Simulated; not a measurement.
# Sb8I8S8, a composed functional: a self-consistent calculation at fixed positions

Program: an electronic-structure code (development build), plane waves with its own PAW datasets. The cell is a crystal's, with a point defect. It was generated, and needn't be a real material.

## Input

Lengths are in Å, energies in eV and positions fractional. Keys for the starting density, mixing and convergence are left out.

```yaml
crystal:
  lattice:
    - [8.084564, -0.116639, 0.236359]
    - [-0.110685, 8.183919, -0.035497]
    - [0.282935, -0.044777, 10.093689]
  atoms:
    - { symbol: Sb, position: [0.0873, 0.101118, 0.148412] }
    - { symbol: I, position: [0.139282, 0.613079, 0.118927] }
    - { symbol: Sb, position: [0.38421, 0.390425, 0.639554] }
    - { symbol: Sb, position: [0.377776, 0.869919, 0.629114] }
    - { symbol: Sb, position: [0.621565, 0.132178, 0.36681] }
    - { symbol: Sb, position: [0.625902, 0.642064, 0.382641] }
    - { symbol: Sb, position: [0.906125, 0.380822, 0.866929] }
    - { symbol: Sb, position: [0.870374, 0.868909, 0.867377] }
    - { symbol: S, position: [0.844612, 0.129731, 0.048647] }
    - { symbol: S, position: [0.827288, 0.599769, 0.031034] }
    - { symbol: S, position: [0.661318, 0.385577, 0.565646] }
    - { symbol: S, position: [0.667561, 0.863923, 0.559909] }
    - { symbol: S, position: [0.360225, 0.137657, 0.438139] }
    - { symbol: S, position: [0.327359, 0.638627, 0.421066] }
    - { symbol: S, position: [0.147427, 0.398659, 0.96462] }
    - { symbol: S, position: [0.168559, 0.875696, 0.937066] }
    - { symbol: I, position: [0.512192, 0.116424, 0.827056] }
    - { symbol: Sb, position: [0.501013, 0.643065, 0.842582] }
    - { symbol: I, position: [0.015939, 0.379566, 0.316937] }
    - { symbol: I, position: [0.965085, 0.883977, 0.350614] }
    - { symbol: I, position: [0.044297, 0.126338, 0.669547] }
    - { symbol: I, position: [0.996116, 0.621321, 0.654438] }
    - { symbol: I, position: [0.483609, 0.388114, 0.162599] }
    - { symbol: I, position: [0.483162, 0.871813, 0.19746] }
kpoints:
  mp_grid: { grid: [3, 3, 2], shift: [0.0, 0.5, 0.0] }
magnetization:
  spin_polarized: false
scf:
  occupations: { method: fermi_dirac }
  lower_state_search: "off"
hamiltonian:
  pseudopotentials: { kind: paw }
  xc:
    exchange: { pbe: { weight: 1.0, kappa: 1.057, mu: 0.1857 } }
    correlation: { pbe: { weight: 1.0, beta: 0.0884 } }
basis:
  ecutwfc: 420
```

## Result

- Free energy: -118569.0202 eV per cell, -4940.3758 eV per atom (its zero depends on the PAW datasets)
- Energy extrapolated to zero smearing: -118568.8907 eV per cell
- Valence electrons: 304
- k-points at the start of the run: 10
- Spin: not polarised

Electrons near each atom are the smooth valence density's integral over a sphere (radii in Å: Sb 1.40, I 1.40, S 1.32). The spheres may overlap, only waves up to 11 Å⁻¹ are summed, and the values aren't ionic charges.

| Atom | Electrons |
|---|---|
| Sb 1 | 13.06 |
| I 2 | 15.03 |
| Sb 3 | 12.98 |
| Sb 4 | 12.94 |
| Sb 5 | 13.09 |
| Sb 6 | 12.97 |
| Sb 7 | 13.15 |
| Sb 8 | 12.83 |
| S 9 | 5.39 |
| S 10 | 5.24 |
| S 11 | 5.31 |
| S 12 | 5.32 |
| S 13 | 5.43 |
| S 14 | 5.24 |
| S 15 | 5.54 |
| S 16 | 5.17 |
| I 17 | 15.05 |
| Sb 18 | 12.86 |
| I 19 | 15.09 |
| I 20 | 15.07 |
| I 21 | 15.07 |
| I 22 | 15.07 |
| I 23 | 15.05 |
| I 24 | 15.08 |

Long-wave Fourier components of the smooth valence density, as its integral over the cell times exp(-iG·r), in electrons:

| h k l | d, Å | Re | Im |
|---|---|---|---|
| 0 0 1 | 10.081 | -2.64 | -3.27 |
| 0 1 0 | 8.181 | -1.76 | 5.64 |
| 1 0 0 | 8.072 | 3.61 | -4.44 |
| 1 0 1 | 6.484 | 14.7 | -1.51 |
| 0 1 -1 | 6.376 | -5.91 | -3.65 |
| 0 1 1 | 6.329 | -6.24 | -1.97 |
| 1 0 -1 | 6.133 | 16.2 | -3.56 |
| 1 -1 0 | 5.827 | -0.51 | 9.28 |
| 1 1 0 | 5.669 | -5.29 | 1.60 |
| 1 -1 1 | 5.150 | 3.28 | 4.41 |
| 0 0 2 | 5.040 | -36.3 | 0.60 |
| 1 1 1 | 5.016 | 7.52 | -3.68 |
| 1 -1 -1 | 4.946 | -16.0 | 5.68 |
| 1 1 -1 | 4.869 | 1.72 | 7.76 |

This state isn't known to be the ground state.
